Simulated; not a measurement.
# RbCd4P3, PBE: a self-consistent calculation at fixed positions

Program: an electronic-structure code (development build), plane waves with its own PAW datasets. The cell is a known structure type with other elements put in, at an estimated volume, with no exact symmetry. It was generated, and needn't be a real material.

## Input

Lengths are in Å, energies in eV and positions fractional. Keys for the starting density, mixing and convergence are left out.

```yaml
crystal:
  lattice:
    - [4.41570407, -0.00211773, 0.00865523]
    - [-0.00211773, 4.39998941, -0.00084649]
    - [0.02146878, -0.0021007, 10.90957544]
  atoms:
    - { symbol: Rb, position: [0.998076, 0.948097, 0.513887] }
    - { symbol: Cd, position: [0.050846, 0.603082, 0.152027] }
    - { symbol: Cd, position: [0.511147, 0.001939, 0.159186] }
    - { symbol: Cd, position: [0.9962, 0.456088, 0.845794] }
    - { symbol: Cd, position: [0.517195, 0.966929, 0.843833] }
    - { symbol: P, position: [0.432804, 0.506513, 0.325486] }
    - { symbol: P, position: [0.505226, 0.540623, 0.71987] }
    - { symbol: P, position: [0.027972, 0.037498, 0.00307] }
kpoints:
  mp_grid: { grid: [4, 4, 2], shift: [0.5, 0.0, 0.0] }
magnetization:
  spin_polarized: false
scf:
  occupations: { method: fermi_dirac }
  lower_state_search: "off"
hamiltonian:
  pseudopotentials: { kind: paw }
  xc: pbe
basis:
  ecutwfc: 420
```

## Result

- Free energy: -38552.2925 eV per cell, -4819.0366 eV per atom (its zero depends on the PAW datasets)
- Energy extrapolated to zero smearing: -38552.2869 eV per cell
- Valence electrons: 104
- k-points at the start of the run: 16
- Spin: not polarised

Electrons near each atom are the smooth valence density's integral over a sphere (radii in Å: Rb 1.40, Cd 1.40, P 1.39). The spheres may overlap, only waves up to 11 Å⁻¹ are summed, and the values aren't ionic charges.

| Atom | Electrons |
|---|---|
| Rb 1 | 7.44 |
| Cd 2 | 18.79 |
| Cd 3 | 18.71 |
| Cd 4 | 18.81 |
| Cd 5 | 18.86 |
| P 6 | 4.21 |
| P 7 | 4.53 |
| P 8 | 4.53 |

Long-wave Fourier components of the smooth valence density, as its integral over the cell times exp(-iG·r), in electrons:

| h k l | d, Å | Re | Im |
|---|---|---|---|
| 0 0 1 | 10.909 | 36.5 | 0.96 |
| 0 0 2 | 5.455 | -21.4 | 0.51 |
| 1 0 0 | 4.416 | 2.20 | -3.54 |
| 0 1 0 | 4.400 | 5.91 | 10.7 |
| 1 0 1 | 4.099 | -6.64 | -0.28 |
| 1 0 -1 | 4.088 | 5.50 | -2.05 |
| 0 1 -1 | 4.081 | -6.96 | 4.55 |
| 0 1 1 | 4.080 | 8.35 | -0.43 |
| 0 0 3 | 3.636 | -57.1 | -0.30 |
| 1 0 2 | 3.439 | 7.90 | -0.86 |
| 1 0 -2 | 3.425 | 16.6 | 1.86 |
| 0 1 -2 | 3.425 | -1.77 | 1.93 |
| 0 1 2 | 3.424 | 17.1 | -6.30 |
| 1 -1 0 | 3.118 | -43.5 | 4.15 |

This state isn't known to be the ground state.
